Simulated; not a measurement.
# Mn2P2Eu2, PBE: a self-consistent calculation at fixed positions

Program: an electronic-structure code (development build), plane waves with its own PAW datasets. The cell is a known structure type with other elements put in, at an estimated volume. It was generated, and needn't be a real material.

## Input

Lengths are in Å, energies in eV and positions fractional. Keys for the starting density, mixing and convergence are left out.

```yaml
crystal:
  lattice:
    - [4.695497, 0.0, 0.0]
    - [0.0, 4.695497, 0.0]
    - [0.0, 0.0, 6.767741]
  atoms:
    - { symbol: Mn, position: [0.0, 0.0, 0.0] }
    - { symbol: Mn, position: [0.5, 0.5, 0.0] }
    - { symbol: P, position: [0.0, 0.5, 0.7638] }
    - { symbol: P, position: [0.5, 0.0, 0.2362] }
    - { symbol: Eu, position: [0.0, 0.0, 0.5] }
    - { symbol: Eu, position: [0.5, 0.5, 0.5] }
kpoints:
  mp_grid: { grid: [4, 4, 3], shift: [0.0, 0.0, 0.0] }
magnetization:
  spin_polarized: false
scf:
  occupations: { method: tetrahedron }
  lower_state_search: "off"
hamiltonian:
  pseudopotentials: { kind: paw }
  xc: pbe
basis:
  ecutwfc: 420
```

## Result

- Free energy: -26825.2052 eV per cell, -4470.8675 eV per atom (its zero depends on the PAW datasets)
- Valence electrons: 74
- k-points at the start of the run: 12
- Spin: not polarised

Electrons near each atom are the smooth valence density's integral over a sphere (radii in Å: Mn 1.40, P 1.39, Eu 1.40). The spheres may overlap, only waves up to 11 Å⁻¹ are summed, and the values aren't ionic charges.

| Atom | Electrons |
|---|---|
| Mn 1 | 13.86 |
| Mn 2 | 13.86 |
| P 3 | 4.37 |
| P 4 | 4.37 |
| Eu 5 | 14.84 |
| Eu 6 | 14.84 |

Long-wave Fourier components of the smooth valence density, as its integral over the cell times exp(-iG·r), in electrons:

| h k l | d, Å | Re | Im |
|---|---|---|---|
| 0 0 1 | 6.768 | -1.25 | 0.00 |
| 0 1 1 | 3.858 | 0.00 | -5.43 |
| 0 1 -1 | 3.858 | 0.00 | 5.43 |
| 1 0 1 | 3.858 | 0.00 | 5.43 |
| 1 0 -1 | 3.858 | 0.00 | -5.43 |
| 0 0 2 | 3.384 | 38.9 | 0.00 |
| 1 1 0 | 3.320 | 38.5 | 0.00 |
| 1 -1 0 | 3.320 | 38.5 | 0.00 |
| 1 1 1 | 2.981 | 1.21 | 0.00 |
| 1 1 -1 | 2.981 | 1.21 | 0.00 |
| 1 -1 1 | 2.981 | 1.21 | 0.00 |
| 1 -1 -1 | 2.981 | 1.21 | 0.00 |
| 0 1 2 | 2.745 | 0.00 | -0.23 |
| 0 1 -2 | 2.745 | 0.00 | 0.23 |

A later search on this cell and these settings reached a state 3.9 meV per atom lower, so the state above isn't the ground state.
